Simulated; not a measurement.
# Ti3O12Ca4, PBE: a self-consistent calculation at fixed positions

Program: an electronic-structure code (development build), plane waves with its own PAW datasets. The cell is a crystal's, with a point defect. It was generated, and needn't be a real material.

## Input

Lengths are in Å, energies in eV and positions fractional. Keys for the starting density, mixing and convergence are left out.

```yaml
crystal:
  lattice:
    - [3.90293915, 3.90293915, 0.0]
    - [-3.90293915, 3.90293915, 0.0]
    - [0.0, 0.0, 7.80587829]
  atoms:
    - { symbol: Ti, position: [0.0, 0.0, 0.5] }
    - { symbol: Ti, position: [0.5, 0.5, 0.0] }
    - { symbol: Ti, position: [0.5, 0.5, 0.5] }
    - { symbol: O, position: [0.25, 0.75, 0.0], spin: 0.5 }
    - { symbol: O, position: [0.25, 0.75, 0.5] }
    - { symbol: O, position: [0.75, 0.25, 0.0], spin: 0.5 }
    - { symbol: O, position: [0.75, 0.25, 0.5] }
    - { symbol: O, position: [0.25, 0.25, 0.0], spin: 0.5 }
    - { symbol: O, position: [0.25, 0.25, 0.5] }
    - { symbol: O, position: [0.75, 0.75, 0.0], spin: 0.5 }
    - { symbol: O, position: [0.75, 0.75, 0.5] }
    - { symbol: O, position: [0.0, 0.0, 0.25], spin: 0.5 }
    - { symbol: O, position: [0.0, 0.0, 0.75], spin: 0.5 }
    - { symbol: O, position: [0.5, 0.5, 0.25] }
    - { symbol: O, position: [0.5, 0.5, 0.75] }
    - { symbol: Ca, position: [0.5, 0.0, 0.25] }
    - { symbol: Ca, position: [0.5, 0.0, 0.75] }
    - { symbol: Ca, position: [0.0, 0.5, 0.25] }
    - { symbol: Ca, position: [0.0, 0.5, 0.75] }
kpoints:
  mp_grid: { grid: [3, 3, 3], shift: [0.0, 0.0, 0.5] }
magnetization:
  spin_polarized: true
scf:
  occupations: { method: fermi_dirac, width: 0.0164 }
hamiltonian:
  pseudopotentials: { kind: paw }
  xc: pbe
basis:
  ecutwfc: 420
total_charge: -1
```

## Result

- Free energy: -21584.9091 eV per cell, -1136.0478 eV per atom (its zero depends on the PAW datasets)
- Energy extrapolated to zero smearing: -21584.9069 eV per cell
- Valence electrons: 149
- k-points at the start of the run: 6
- Spin: collinear
- Total spin moment of the cell: about 3.0 μB

Electrons near each atom are the smooth valence density's integral over a sphere (radii in Å: Ti 1.40, O 0.95, Ca 1.40). The spheres may overlap, only waves up to 11 Å⁻¹ are summed, and the values aren't ionic charges. The spin moments are the program's own, from other spheres that don't overlap.

| Atom | Electrons | Spin moment, μB |
|---|---|---|
| Ti 1 | 12.14 | -0.03 |
| Ti 2 | 12.17 | -0.07 |
| Ti 3 | 12.12 | -0.01 |
| O 4 | 5.51 | 0.47 |
| O 5 | 5.73 | 0.03 |
| O 6 | 5.51 | 0.47 |
| O 7 | 5.73 | 0.03 |
| O 8 | 5.51 | 0.47 |
| O 9 | 5.73 | 0.03 |
| O 10 | 5.51 | 0.47 |
| O 11 | 5.73 | 0.03 |
| O 12 | 5.53 | 0.37 |
| O 13 | 5.53 | 0.37 |
| O 14 | 5.73 | 0.06 |
| O 15 | 5.73 | 0.06 |
| Ca 16 | 8.33 | -0.01 |
| Ca 17 | 8.33 | -0.01 |
| Ca 18 | 8.33 | -0.01 |
| Ca 19 | 8.33 | -0.01 |

Long-wave Fourier components of the smooth valence density, as its integral over the cell times exp(-iG·r), in electrons:

| h k l | d, Å | Re | Im |
|---|---|---|---|
| 0 0 1 | 7.806 | -10.7 | 0.00 |
| 0 1 0 | 5.520 | -9.84 | 0.00 |
| 1 0 0 | 5.520 | -9.84 | 0.00 |
| 0 1 1 | 4.507 | -9.13 | 0.00 |
| 0 1 -1 | 4.507 | -9.13 | 0.00 |
| 1 0 1 | 4.507 | -9.13 | 0.00 |
| 1 0 -1 | 4.507 | -9.13 | 0.00 |
| 1 1 0 | 3.903 | 19.3 | 0.00 |
| 1 -1 0 | 3.903 | 19.3 | 0.00 |
| 0 0 2 | 3.903 | 19.2 | 0.00 |
| 1 1 1 | 3.491 | -7.93 | 0.00 |
| 1 1 -1 | 3.491 | -7.93 | 0.00 |
| 1 -1 1 | 3.491 | -7.93 | 0.00 |
| 1 -1 -1 | 3.491 | -7.93 | 0.00 |

This state isn't known to be the ground state.
